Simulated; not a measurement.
# MnF3K, PBE0: a self-consistent calculation at fixed positions

Program: an electronic-structure code (development build), plane waves with its own PAW datasets. The cell is a known structure type with other elements put in, at an estimated volume. It was generated, and needn't be a real material.

## Input

Lengths are in Å, energies in eV and positions fractional. Keys for the starting density, mixing and convergence are left out.

```yaml
crystal:
  lattice:
    - [4.192763, 0.0, 0.0]
    - [0.0, 4.192763, 0.0]
    - [0.0, 0.0, 4.192763]
  atoms:
    - { symbol: Mn, position: [0.5, 0.5, 0.5], spin: 4.5 }
    - { symbol: F, position: [0.5, 0.5, 0.0] }
    - { symbol: F, position: [0.0, 0.5, 0.5] }
    - { symbol: F, position: [0.5, 0.0, 0.5] }
    - { symbol: K, position: [0.0, 0.0, 0.0] }
kpoints:
  mp_grid: { grid: [3, 3, 3], shift: [0, 0, 0] }
magnetization:
  spin_polarized: true
scf:
  occupations: { method: methfessel_paxton, width: 0.0529 }
hamiltonian:
  pseudopotentials: { kind: paw }
  xc: pbe0
basis:
  ecutwfc: 420
```

## Result

The hybrid ran on the mesh above. Its free energy and density were then corrected to a 4×4×4 mesh, by adding the change that a PBE run showed between the two meshes.

- Free energy: -7867.9010 eV per cell, -1573.5802 eV per atom (its zero depends on the PAW datasets)
- Valence electrons: 45
- k-points at the start of the run: 4
- Spin: collinear
- Total spin moment of the cell: about 5.0 μB

Electrons near each atom are the smooth valence density's integral over a sphere (radii in Å: Mn 1.40, F 0.96, K 1.40). The spheres may overlap, only waves up to 11 Å⁻¹ are summed, and the values aren't ionic charges. The spin moments are the program's own, from other spheres that don't overlap.

| Atom | Electrons | Spin moment, μB |
|---|---|---|
| Mn 1 | 14.20 | 4.26 |
| F 2 | 6.76 | 0.06 |
| F 3 | 6.76 | 0.06 |
| F 4 | 6.76 | 0.06 |
| K 5 | 7.80 | 0.00 |

Long-wave Fourier components of the smooth valence density, as its integral over the cell times exp(-iG·r), in electrons:

| h k l | d, Å | Re | Im |
|---|---|---|---|
| 0 0 1 | 4.193 | -11.9 | 0.00 |
| 0 1 0 | 4.193 | -11.9 | 0.00 |
| 1 0 0 | 4.193 | -11.9 | 0.00 |
| 0 1 1 | 2.965 | 9.73 | 0.00 |
| 0 1 -1 | 2.965 | 9.73 | 0.00 |
| 1 0 1 | 2.965 | 9.73 | 0.00 |
| 1 0 -1 | 2.965 | 9.73 | 0.00 |
| 1 1 0 | 2.965 | 9.73 | 0.00 |
| 1 -1 0 | 2.965 | 9.73 | 0.00 |
| 1 1 1 | 2.421 | 9.43 | 0.00 |
| 1 1 -1 | 2.421 | 9.43 | 0.00 |
| 1 -1 1 | 2.421 | 9.43 | 0.00 |
| 1 -1 -1 | 2.421 | 9.43 | 0.00 |
| 0 0 2 | 2.096 | 23.9 | 0.00 |

This state isn't known to be the ground state.
